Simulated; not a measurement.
# UNaO4, PBEsol: a self-consistent calculation at fixed positions

Program: an electronic-structure code (development build), plane waves with its own PAW datasets. The cell matches entry 9001846 of the Crystallography Open Database, at 1.000 times its volume per atom.

## Input

Lengths are in Å, energies in eV and positions fractional. Keys for the starting density, mixing and convergence are left out.

```yaml
crystal:
  lattice:
    - [1.977, 1.14142, 5.88667]
    - [-1.977, 1.14142, 5.88667]
    - [0.0, -2.28284, 5.88667]
  atoms:
    - { symbol: U, position: [0.0, 0.0, 0.0] }
    - { symbol: Na, position: [0.5, 0.5, 0.5] }
    - { symbol: O, position: [0.1069, 0.1069, 0.1069] }
    - { symbol: O, position: [0.8931, 0.8931, 0.8931] }
    - { symbol: O, position: [0.3488, 0.3488, 0.3488] }
    - { symbol: O, position: [0.6512, 0.6512, 0.6512] }
kpoints:
  mp_grid: { grid: [5, 5, 5], shift: [0.0, 0.0, 0.0] }
magnetization:
  spin_polarized: false
scf:
  occupations: { method: fermi_dirac }
  lower_state_search: "off"
hamiltonian:
  pseudopotentials: { kind: paw }
  xc: pbesol
basis:
  ecutwfc: 420
```

## Result

- Free energy: -17629.7912 eV per cell, -2938.2985 eV per atom (its zero depends on the PAW datasets)
- Energy extrapolated to zero smearing: -17629.7233 eV per cell
- Valence electrons: 47
- k-points at the start of the run: 19
- Spin: not polarised

Electrons near each atom are the smooth valence density's integral over a sphere (radii in Å: U 1.40, Na 1.40, O 0.95). The spheres may overlap, only waves up to 11 Å⁻¹ are summed, and the values aren't ionic charges.

| Atom | Electrons |
|---|---|
| U 1 | 11.72 |
| Na 2 | 8.28 |
| O 3 | 5.71 |
| O 4 | 5.71 |
| O 5 | 5.61 |
| O 6 | 5.61 |

Long-wave Fourier components of the smooth valence density, as the integral over the cell of the density times exp(-iG·r), in electrons:

| h k l | d, Å | Re | Im |
|---|---|---|---|
| 1 1 1 | 5.887 | 8.34 | 0.00 |
| 0 0 1 | 3.362 | 1.39 | 0.00 |
| 0 1 0 | 3.362 | 1.39 | 0.00 |
| 1 0 0 | 3.362 | 1.39 | 0.00 |
| 1 1 0 | 3.193 | 11.9 | 0.00 |
| 0 1 1 | 3.193 | 11.9 | 0.00 |
| 1 0 1 | 3.193 | 11.9 | 0.00 |
| 2 2 2 | 2.943 | 13.5 | 0.00 |
| 1 1 2 | 2.706 | -3.14 | 0.00 |
| 1 2 1 | 2.706 | -3.14 | 0.00 |
| 2 1 1 | 2.706 | -3.14 | 0.00 |
| 2 2 1 | 2.458 | -10.2 | 0.00 |
| 1 2 2 | 2.458 | -10.2 | 0.00 |
| 2 1 2 | 2.458 | -10.2 | 0.00 |

This state isn't known to be the ground state.
